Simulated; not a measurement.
# Cd2V4O8, a composed functional: a self-consistent calculation at fixed positions

Program: an electronic-structure code (development build), plane waves with its own PAW datasets. The cell is a slab in vacuum. It was generated, and needn't be a real material.

## Input

Lengths are in Å, energies in eV and positions fractional. Keys for the starting density, mixing and convergence are left out.

```yaml
crystal:
  lattice:
    - [5.968785, 0.0, 0.0]
    - [-2.952747, 5.193593, 0.0]
    - [0.0, 0.0, 21.04756671]
  atoms:
    - { symbol: Cd, position: [0.928748, 0.142729, 0.44593761] }
    - { symbol: Cd, position: [0.591773, 0.479046, 0.49941953] }
    - { symbol: V, position: [0.642, 0.965263, 0.58758712] }
    - { symbol: V, position: [0.113048, 0.000694, 0.59615284] }
    - { symbol: V, position: [0.260109, 0.804589, 0.47018791] }
    - { symbol: V, position: [0.096029, 0.46054, 0.59117399] }
    - { symbol: O, position: [0.983963, 0.654935, 0.53424283] }
    - { symbol: O, position: [0.121014, 0.912355, 0.4068851] }
    - { symbol: O, position: [0.573983, 0.436977, 0.40822875] }
    - { symbol: O, position: [0.122286, 0.473413, 0.41816679] }
    - { symbol: O, position: [0.438826, 0.674653, 0.5398804] }
    - { symbol: O, position: [0.538053, 0.928107, 0.40384716] }
    - { symbol: O, position: [0.417901, 0.07715, 0.53893657] }
    - { symbol: O, position: [0.965038, 0.123591, 0.54889838] }
kpoints:
  mp_grid: { grid: [4, 4, 1], shift: [0.5, 0.5, 0.0] }
magnetization:
  spin_polarized: false
scf:
  occupations: { method: fermi_dirac, width: 0.0124 }
  lower_state_search: "off"
hamiltonian:
  pseudopotentials: { kind: paw }
  xc:
    exchange: { pbe: { weight: 1.0, kappa: 1.119, mu: 0.1726 } }
    correlation: { pbe: { weight: 1.0, beta: 0.0842 } }
efield:
  axis: 3
  dipole_correction: true
basis:
  ecutwfc: 420
```

## Result

- Free energy: -32507.2567 eV per cell, -2321.9469 eV per atom (its zero depends on the PAW datasets)
- Energy extrapolated to zero smearing: -32507.2529 eV per cell
- Valence electrons: 140
- k-points at the start of the run: 8
- Spin: not polarised

Electrons near each atom are the smooth valence density's integral over a sphere (radii in Å: Cd 1.40, V 1.40, O 0.95). The spheres may overlap, only waves up to 11 Å⁻¹ are summed, and the values aren't ionic charges.

| Atom | Electrons |
|---|---|
| Cd 1 | 19.14 |
| Cd 2 | 19.18 |
| V 3 | 12.70 |
| V 4 | 12.69 |
| V 5 | 12.84 |
| V 6 | 12.21 |
| O 7 | 5.68 |
| O 8 | 5.42 |
| O 9 | 5.33 |
| O 10 | 5.57 |
| O 11 | 5.75 |
| O 12 | 5.37 |
| O 13 | 5.67 |
| O 14 | 5.86 |

Long-wave Fourier components of the smooth valence density, as its integral over the cell times exp(-iG·r), in electrons:

| h k l | d, Å | Re | Im |
|---|---|---|---|
| 0 0 1 | 21.048 | -126 | 4.87 |
| 0 0 2 | 10.524 | 90.7 | -7.10 |
| 0 0 3 | 7.016 | -45.3 | 5.76 |
| 0 0 4 | 5.262 | 4.15 | -1.90 |
| 0 1 0 | 5.194 | 10.4 | -0.62 |
| 1 0 0 | 5.189 | 9.30 | -5.51 |
| 1 -1 0 | 5.162 | -1.73 | 12.4 |
| 0 1 1 | 5.042 | -8.88 | 3.37 |
| 0 1 -1 | 5.042 | -6.19 | -2.58 |
| 1 0 1 | 5.038 | -4.85 | 7.15 |
| 1 0 -1 | 5.038 | -9.15 | 1.22 |
| 1 -1 1 | 5.013 | -1.22 | -10.2 |
| 1 -1 -1 | 5.013 | 3.28 | -10.1 |
| 0 1 2 | 4.657 | 2.99 | -4.11 |

This state isn't known to be the ground state.
